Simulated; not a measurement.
# P4Sr4Li4, LDA: a self-consistent calculation at fixed positions

Program: an electronic-structure code (development build), plane waves with its own PAW datasets. The cell is a slab in vacuum. It was generated, and needn't be a real material.

## Input

Lengths are in Å, energies in eV and positions fractional. Keys for the starting density, mixing and convergence are left out.

```yaml
crystal:
  lattice:
    - [4.385, 0.0, 0.0]
    - [0.236928, 8.039216, 0.0]
    - [0.0, 0.0, 23.29111473]
  atoms:
    - { symbol: P, position: [0.145945, 0.433192, 0.40333232] }
    - { symbol: P, position: [0.709708, 0.910041, 0.38835435] }
    - { symbol: P, position: [0.188634, 0.087952, 0.56438536] }
    - { symbol: P, position: [0.75496, 0.589935, 0.54242487] }
    - { symbol: Sr, position: [0.238675, 0.707462, 0.63505396] }
    - { symbol: Sr, position: [0.735573, 0.204739, 0.46755459] }
    - { symbol: Sr, position: [0.221196, 0.806828, 0.47424268] }
    - { symbol: Sr, position: [0.749104, 0.297373, 0.63249461] }
    - { symbol: Li, position: [0.261472, 0.068228, 0.36494604] }
    - { symbol: Li, position: [0.694263, 0.571083, 0.41929892] }
    - { symbol: Li, position: [0.212021, 0.43645, 0.5250908] }
    - { symbol: Li, position: [0.659501, 0.928554, 0.58455159] }
kpoints:
  mp_grid: { grid: [4, 3, 1], shift: [0.5, 0.0, 0.0] }
magnetization:
  spin_polarized: false
scf:
  occupations: { method: fermi_dirac, width: 0.1079 }
  lower_state_search: "off"
hamiltonian:
  pseudopotentials: { kind: paw }
  xc: lda
efield:
  axis: 3
  dipole_correction: true
basis:
  ecutwfc: 420
```

## Result

- Free energy: -17493.1157 eV per cell, -1457.7596 eV per atom (its zero depends on the PAW datasets)
- Energy extrapolated to zero smearing: -17492.9357 eV per cell
- Valence electrons: 72
- k-points at the start of the run: 6
- Spin: not polarised

Electrons near each atom are the smooth valence density's integral over a sphere (radii in Å: P 1.39, Sr 1.40, Li 1.40). The spheres may overlap, only waves up to 11 Å⁻¹ are summed, and the values aren't ionic charges.

| Atom | Electrons |
|---|---|
| P 1 | 4.19 |
| P 2 | 4.26 |
| P 3 | 4.37 |
| P 4 | 4.35 |
| Sr 5 | 8.00 |
| Sr 6 | 8.07 |
| Sr 7 | 8.08 |
| Sr 8 | 8.02 |
| Li 9 | 2.58 |
| Li 10 | 2.83 |
| Li 11 | 2.81 |
| Li 12 | 2.75 |

Long-wave Fourier components of the smooth valence density, as the integral over the cell of the density times exp(-iG·r), in electrons:

| h k l | d, Å | Re | Im |
|---|---|---|---|
| 0 0 1 | 23.291 | -59.6 | 6.50 |
| 0 0 2 | 11.646 | 30.5 | -6.61 |
| 0 1 0 | 8.039 | 0.20 | 0.76 |
| 0 0 3 | 7.764 | -2.35 | 0.04 |
| 0 1 1 | 7.599 | -0.99 | -4.49 |
| 0 1 -1 | 7.599 | -0.29 | 3.33 |
| 0 1 2 | 6.616 | 1.79 | 4.71 |
| 0 1 -2 | 6.616 | 1.05 | -4.21 |
| 0 0 4 | 5.823 | -11.5 | 8.01 |
| 0 1 3 | 5.585 | -1.72 | -1.55 |
| 0 1 -3 | 5.585 | -1.53 | 1.32 |
| 0 1 4 | 4.716 | 0.90 | -2.02 |
| 0 1 -4 | 4.716 | 1.17 | 2.50 |
| 0 0 5 | 4.658 | 9.33 | -12.0 |

This state isn't known to be the ground state.
